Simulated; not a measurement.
# IrSn2, PBE: a self-consistent calculation at fixed positions

Program: an electronic-structure code (development build), plane waves with its own PAW datasets. The cell is strained, with displaced atoms. It was generated, and needn't be a real material.

## Input

Lengths are in Å, energies in eV and positions fractional. Keys for the starting density, mixing and convergence are left out.

```yaml
crystal:
  lattice:
    - [-0.010039, 3.174203, 3.269802]
    - [3.146611, 0.034919, 3.224844]
    - [3.095819, 3.078453, 0.085711]
  atoms:
    - { symbol: Ir, position: [0.009962, 0.003103, 0.994407] }
    - { symbol: Sn, position: [0.268398, 0.240491, 0.241392] }
    - { symbol: Sn, position: [0.764599, 0.723541, 0.743248] }
kpoints:
  mp_grid: { grid: [5, 5, 5], shift: [0.0, 0.0, 0.5] }
magnetization:
  spin_polarized: false
scf:
  occupations: { method: fermi_dirac }
  lower_state_search: "off"
hamiltonian:
  pseudopotentials: { kind: paw }
  xc: pbe
basis:
  ecutwfc: 420
```

## Result

- Free energy: -23984.3421 eV per cell, -7994.7807 eV per atom (its zero depends on the PAW datasets)
- Energy extrapolated to zero smearing: -23984.3229 eV per cell
- Valence electrons: 45
- k-points at the start of the run: 63
- Spin: not polarised

Electrons near each atom are the smooth valence density's integral over a sphere (radii in Å: Ir 1.40, Sn 1.40). The spheres may overlap, only waves up to 11 Å⁻¹ are summed, and the values aren't ionic charges.

| Atom | Electrons |
|---|---|
| Ir 1 | 16.23 |
| Sn 2 | 12.41 |
| Sn 3 | 12.42 |

Long-wave Fourier components of the smooth valence density, as its integral over the cell times exp(-iG·r), in electrons:

| h k l | d, Å | Re | Im |
|---|---|---|---|
| 1 0 0 | 3.690 | 11.7 | -0.72 |
| 1 1 1 | 3.673 | 13.0 | -0.51 |
| 0 1 0 | 3.621 | 10.8 | -0.36 |
| 0 0 1 | 3.543 | 11.7 | 0.41 |
| 1 1 0 | 3.202 | -6.53 | -1.04 |
| 0 1 1 | 3.126 | -6.22 | -2.54 |
| 1 0 1 | 3.106 | -6.41 | 0.65 |
| 2 1 1 | 2.277 | 19.2 | -1.33 |
| 1 2 1 | 2.252 | 18.8 | 1.58 |
| 1 -1 0 | 2.226 | 18.4 | -2.85 |
| 1 0 -1 | 2.222 | 18.5 | -2.46 |
| 0 1 -1 | 2.185 | 18.2 | 0.39 |
| 1 1 2 | 2.182 | 18.1 | 1.16 |
| 2 2 1 | 1.948 | 4.01 | -0.78 |

This state isn't known to be the ground state.
